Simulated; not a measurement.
# Bi4S4Br4, r2SCAN: a self-consistent calculation at fixed positions

Program: an electronic-structure code (development build), plane waves with its own PAW datasets. The cell matches entry 1535795 of the Crystallography Open Database, at 1.005 times its volume per atom.

## Input

Lengths are in Å, energies in eV and positions fractional. Keys for the starting density, mixing and convergence are left out.

```yaml
crystal:
  lattice:
    - [8.03403742, 0.0, 0.0]
    - [0.0, 9.71697792, 0.0]
    - [0.0, 0.0, 4.01701871]
  atoms:
    - { symbol: Bi, position: [0.138, 0.135, 0.25] }
    - { symbol: Bi, position: [0.862, 0.865, 0.75] }
    - { symbol: Bi, position: [0.638, 0.365, 0.25] }
    - { symbol: Bi, position: [0.362, 0.635, 0.75] }
    - { symbol: S, position: [0.8, 0.04, 0.25] }
    - { symbol: S, position: [0.2, 0.96, 0.75] }
    - { symbol: S, position: [0.3, 0.46, 0.25] }
    - { symbol: S, position: [0.7, 0.54, 0.75] }
    - { symbol: Br, position: [0.48, 0.82, 0.25] }
    - { symbol: Br, position: [0.52, 0.18, 0.75] }
    - { symbol: Br, position: [0.98, 0.68, 0.25] }
    - { symbol: Br, position: [0.02, 0.32, 0.75] }
kpoints:
  mp_grid: { grid: [3, 2, 5], shift: [0.5, 0.5, 0.0] }
magnetization:
  spin_polarized: false
scf:
  occupations: { method: gaussian, width: 0.0275 }
  lower_state_search: "off"
hamiltonian:
  pseudopotentials: { kind: paw }
  xc: r2scan
basis:
  ecutwfc: 500
```

## Result

- Free energy: -64444.6115 eV per cell, -5370.3843 eV per atom (its zero depends on the PAW datasets)
- Energy extrapolated to zero smearing: -64444.6115 eV per cell
- Valence electrons: 112
- k-points at the start of the run: 6
- Spin: not polarised

Electrons near each atom are the smooth valence density's integral over a sphere (radii in Å: Bi 1.40, S 1.32, Br 1.40). The spheres may overlap, only waves up to 11 Å⁻¹ are summed, and the values aren't ionic charges.

| Atom | Electrons |
|---|---|
| Bi 1 | 12.62 |
| Bi 2 | 12.62 |
| Bi 3 | 12.62 |
| Bi 4 | 12.62 |
| S 5 | 5.27 |
| S 6 | 5.27 |
| S 7 | 5.27 |
| S 8 | 5.27 |
| Br 9 | 6.13 |
| Br 10 | 6.13 |
| Br 11 | 6.13 |
| Br 12 | 6.13 |

Long-wave Fourier components of the smooth valence density, as its integral over the cell times exp(-iG·r), in electrons:

| h k l | d, Å | Re | Im |
|---|---|---|---|
| 1 1 0 | 6.192 | 17.6 | 0.00 |
| 1 -1 0 | 6.192 | 17.6 | 0.00 |
| 0 2 0 | 4.859 | -2.96 | 0.00 |
| 1 2 0 | 4.157 | -21.9 | 0.00 |
| 1 -2 0 | 4.157 | 21.9 | 0.00 |
| 2 0 0 | 4.017 | -2.17 | 0.00 |
| 0 1 1 | 3.712 | -17.5 | 0.00 |
| 0 1 -1 | 3.712 | 17.5 | 0.00 |
| 2 1 0 | 3.712 | -29.5 | 0.00 |
| 2 -1 0 | 3.712 | 29.5 | 0.00 |
| 1 1 1 | 3.370 | -6.73 | 0.00 |
| 1 1 -1 | 3.370 | 6.73 | 0.00 |
| 1 -1 1 | 3.370 | -6.73 | 0.00 |
| 1 -1 -1 | 3.370 | 6.73 | 0.00 |

This state isn't known to be the ground state.
